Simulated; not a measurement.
# Sn4Cu4La2, PBE +U: a self-consistent calculation at fixed positions

Program: an electronic-structure code (development build), plane waves with its own PAW datasets. The cell is strained, with displaced atoms. It was generated, and needn't be a real material.

## Input

Lengths are in Å, energies in eV and positions fractional. Keys for the starting density, mixing and convergence are left out.

```yaml
crystal:
  lattice:
    - [4.531819, 0.030033, -0.124833]
    - [0.030033, 4.425017, 0.175992]
    - [-0.293878, 0.414313, 10.909393]
  atoms:
    - { symbol: Sn, position: [0.007483, 0.503321, 0.890922] }
    - { symbol: Sn, position: [0.500516, 0.974219, 0.117769] }
    - { symbol: Cu, position: [0.027231, 0.523727, 0.63952] }
    - { symbol: Cu, position: [0.516515, 0.008262, 0.36667] }
    - { symbol: La, position: [0.005676, 0.506764, 0.235659] }
    - { symbol: La, position: [0.466343, 0.976924, 0.749277] }
    - { symbol: Sn, position: [0.010766, 0.993668, 0.505145] }
    - { symbol: Sn, position: [0.488245, 0.515857, 0.500001] }
    - { symbol: Cu, position: [0.985479, 0.986262, 0.011667] }
    - { symbol: Cu, position: [0.501413, 0.505743, 0.0005] }
kpoints:
  mp_grid: { grid: [4, 4, 2], shift: [0.5, 0.0, 0.5] }
magnetization:
  spin_polarized: true
  magnetic_field: 66.93
scf:
  occupations: { method: fermi_dirac }
hamiltonian:
  pseudopotentials: { kind: paw }
  xc: pbe
  hubbard:
    projectors: all-electron-ortho-atomic
    sites: [{ species: Cu, l: d, u_eff: 1.67 }]
basis:
  ecutwfc: 420
```

## Result

- Free energy: -63100.6667 eV per cell, -6310.0667 eV per atom (its zero depends on the PAW datasets)
- Energy extrapolated to zero smearing: -63100.6019 eV per cell
- Valence electrons: 154
- k-points at the start of the run: 16
- Spin: collinear, with every site's spin moment under 0.01 μB

Electrons near each atom are the smooth valence density's integral over a sphere (radii in Å: Sn 1.40, Cu 1.40, La 1.40). The spheres may overlap, only waves up to 11 Å⁻¹ are summed, and the values aren't ionic charges.

| Atom | Electrons |
|---|---|
| Sn 1 | 12.46 |
| Sn 2 | 12.50 |
| Cu 3 | 18.64 |
| Cu 4 | 18.58 |
| La 5 | 8.15 |
| La 6 | 8.19 |
| Sn 7 | 12.37 |
| Sn 8 | 12.36 |
| Cu 9 | 18.70 |
| Cu 10 | 18.71 |

Long-wave Fourier components of the smooth valence density, as its integral over the cell times exp(-iG·r), in electrons:

| h k l | d, Å | Re | Im |
|---|---|---|---|
| 0 0 1 | 10.872 | 7.20 | -1.03 |
| 0 0 2 | 5.436 | 40.7 | -4.86 |
| 1 0 0 | 4.526 | -0.08 | -3.11 |
| 0 1 0 | 4.415 | -0.05 | 8.30 |
| 1 0 -1 | 4.263 | -3.59 | -21.7 |
| 0 1 1 | 4.207 | -3.87 | -25.6 |
| 1 0 1 | 4.099 | 6.35 | 28.4 |
| 0 1 -1 | 3.983 | 0.30 | 27.6 |
| 0 0 3 | 3.624 | 27.2 | -3.57 |
| 1 0 -2 | 3.577 | 3.23 | 17.6 |
| 0 1 2 | 3.566 | 4.63 | 12.5 |
| 1 0 2 | 3.388 | -4.06 | -14.2 |
| 0 1 -2 | 3.303 | -4.56 | -8.63 |
| 1 1 0 | 3.187 | -7.45 | 6.61 |

This state isn't known to be the ground state.
